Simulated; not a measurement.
# Ga2O6La2, a composed functional: a self-consistent calculation at fixed positions

Program: an electronic-structure code (development build), plane waves with its own PAW datasets. The cell is strained, with displaced atoms. It was generated, and needn't be a real material.

## Input

Lengths are in Å, energies in eV and positions fractional. Keys for the starting density, mixing and convergence are left out.

```yaml
crystal:
  lattice:
    - [2.771022, 1.546863, 4.491549]
    - [-2.732882, 1.57663, 4.457304]
    - [0.044849, -3.23332, 4.513677]
  atoms:
    - { symbol: Ga, position: [0.987235, 0.995154, 0.985364] }
    - { symbol: Ga, position: [0.492834, 0.480732, 0.496691] }
    - { symbol: O, position: [0.821584, 0.727639, 0.236252] }
    - { symbol: O, position: [0.243759, 0.831862, 0.678748] }
    - { symbol: O, position: [0.673058, 0.283936, 0.814431] }
    - { symbol: O, position: [0.188933, 0.253475, 0.770849] }
    - { symbol: O, position: [0.706746, 0.16661, 0.324189] }
    - { symbol: O, position: [0.313868, 0.719944, 0.234159] }
    - { symbol: La, position: [0.208896, 0.246635, 0.269533] }
    - { symbol: La, position: [0.791119, 0.731575, 0.733841] }
kpoints:
  mp_grid: { grid: [2, 2, 2], shift: [0, 0, 0] }
magnetization:
  spin_polarized: false
scf:
  occupations: { method: gaussian, width: 0.0705 }
hamiltonian:
  pseudopotentials: { kind: paw }
  xc: { preset: r2scan0, exx: 0.363 }
basis:
  ecutwfc: 500
```

## Result

The hybrid ran on the mesh above. Its free energy and density were then corrected to a 4×4×4 mesh, by adding the change that an r2SCAN run showed between the two meshes.

- Free energy: -23526.8069 eV per cell, -2352.6807 eV per atom (its zero depends on the PAW datasets)
- Valence electrons: 84
- k-points at the start of the run: 8
- Spin: not polarised

Electrons near each atom are the smooth valence density's integral over a sphere (radii in Å: Ga 1.40, O 0.95, La 1.40). The spheres may overlap, only waves up to 11 Å⁻¹ are summed, and the values aren't ionic charges.

| Atom | Electrons |
|---|---|
| Ga 1 | 13.89 |
| Ga 2 | 13.05 |
| O 3 | 5.89 |
| O 4 | 5.84 |
| O 5 | 5.79 |
| O 6 | 5.86 |
| O 7 | 5.81 |
| O 8 | 5.83 |
| La 9 | 8.10 |
| La 10 | 8.08 |

Long-wave Fourier components of the smooth valence density, as the integral over the cell of the density times exp(-iG·r), in electrons:

| h k l | d, Å | Re | Im |
|---|---|---|---|
| 0 0 1 | 4.540 | -2.47 | 0.33 |
| 0 1 0 | 4.490 | 1.81 | -0.98 |
| 1 1 1 | 4.487 | 3.18 | 0.38 |
| 1 0 0 | 4.484 | 1.82 | -0.20 |
| 1 0 1 | 3.941 | 18.2 | 4.58 |
| 0 1 1 | 3.877 | 17.8 | 0.90 |
| 1 1 0 | 3.875 | 17.4 | 3.40 |
| 0 1 -1 | 2.777 | 11.6 | -1.02 |
| 1 1 2 | 2.776 | 15.9 | 5.62 |
| 1 -1 0 | 2.752 | 16.4 | -2.95 |
| 1 0 -1 | 2.751 | 15.4 | 0.32 |
| 2 1 1 | 2.749 | 16.1 | 8.14 |
| 1 2 1 | 2.731 | 16.4 | 2.72 |
| 1 0 2 | 2.383 | -7.82 | 0.91 |

This state isn't known to be the ground state.
